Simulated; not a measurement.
# Ni4Dy2P4, r2SCAN +U: a self-consistent calculation at fixed positions

Program: an electronic-structure code (development build), plane waves with its own PAW datasets. The cell is a known structure type with other elements put in, at an estimated volume. It was generated, and needn't be a real material.

## Input

Lengths are in Å, energies in eV and positions fractional. Keys for the starting density, mixing and convergence are left out.

```yaml
crystal:
  lattice:
    - [0.0, 3.9133458, 0.0]
    - [3.9133458, 0.0, 0.0]
    - [3.9133458, 3.9133458, -9.38943475]
  atoms:
    - { symbol: Ni, position: [0.75, 0.25, 0.25], spin: 2.0 }
    - { symbol: Ni, position: [0.75, 0.25, 0.75], spin: -2.0 }
    - { symbol: Ni, position: [0.25, 0.75, 0.25], spin: 2.0 }
    - { symbol: Ni, position: [0.25, 0.75, 0.75], spin: -2.0 }
    - { symbol: Dy, position: [0.0, 0.0, 0.0], spin: 5.0 }
    - { symbol: Dy, position: [0.0, 0.0, 0.5], spin: -5.0 }
    - { symbol: P, position: [0.375, 0.375, 0.125] }
    - { symbol: P, position: [0.375, 0.375, 0.625] }
    - { symbol: P, position: [0.625, 0.625, 0.375] }
    - { symbol: P, position: [0.625, 0.625, 0.875] }
kpoints:
  mp_grid: { grid: [5, 5, 2], shift: [0.5, 0.5, 0.0] }
magnetization:
  spin_polarized: true
scf:
  occupations: { method: gaussian, width: 0.0664 }
hamiltonian:
  pseudopotentials: { kind: paw }
  xc: r2scan
  hubbard:
    projectors: all-electron-ortho-atomic
    sites:
      - { species: Dy, l: f, u_eff: 5.01 }
      - { species: Ni, l: d, u_eff: 2.75 }
basis:
  ecutwfc: 500
```

## Result

- Free energy: -47659.1979 eV per cell, -4765.9198 eV per atom (its zero depends on the PAW datasets)
- Energy extrapolated to zero smearing: -47659.1954 eV per cell
- Valence electrons: 132
- k-points at the start of the run: 26 (the crystal's symmetry wasn't imposed)
- Spin: collinear
- Total spin moment of the cell: about 0.0 μB

Electrons near each atom are the smooth valence density's integral over a sphere (radii in Å: Ni 1.38, Dy 1.40, P 1.39). The spheres may overlap, only waves up to 11 Å⁻¹ are summed, and the values aren't ionic charges. The spin moments are the program's own, from other spheres that don't overlap.

| Atom | Electrons | Spin moment, μB |
|---|---|---|
| Ni 1 | 18.21 | 0.00 |
| Ni 2 | 18.21 | 0.00 |
| Ni 3 | 18.21 | 0.00 |
| Ni 4 | 18.21 | 0.00 |
| Dy 5 | 17.75 | 5.07 |
| Dy 6 | 17.75 | -5.07 |
| P 7 | 4.97 | -0.01 |
| P 8 | 4.97 | 0.01 |
| P 9 | 4.97 | 0.02 |
| P 10 | 4.97 | -0.02 |

Long-wave Fourier components of the smooth valence density, as its integral over the cell times exp(-iG·r), in electrons:

| h k l | d, Å | Re | Im |
|---|---|---|---|
| 0 0 2 | 4.695 | -31.9 | 0.00 |
| 0 1 0 | 3.612 | 21.2 | 0.00 |
| 0 1 2 | 3.612 | 21.2 | 0.00 |
| 1 0 0 | 3.612 | 21.2 | 0.00 |
| 1 0 2 | 3.612 | 21.2 | 0.00 |
| 1 1 2 | 2.767 | -23.6 | 0.00 |
| 1 -1 0 | 2.767 | -23.5 | 0.00 |
| 0 1 4 | 2.444 | 23.8 | 0.00 |
| 0 1 -2 | 2.444 | 23.8 | 0.00 |
| 1 0 4 | 2.444 | 23.8 | 0.00 |
| 1 0 -2 | 2.444 | 23.8 | 0.00 |
| 1 1 0 | 2.384 | 68.7 | 0.00 |
| 1 1 4 | 2.384 | 68.7 | 0.00 |
| 1 -1 2 | 2.384 | 68.7 | 0.00 |

This state isn't known to be the ground state. An open f shell has many self-consistent states, and a run often ends in a higher one.
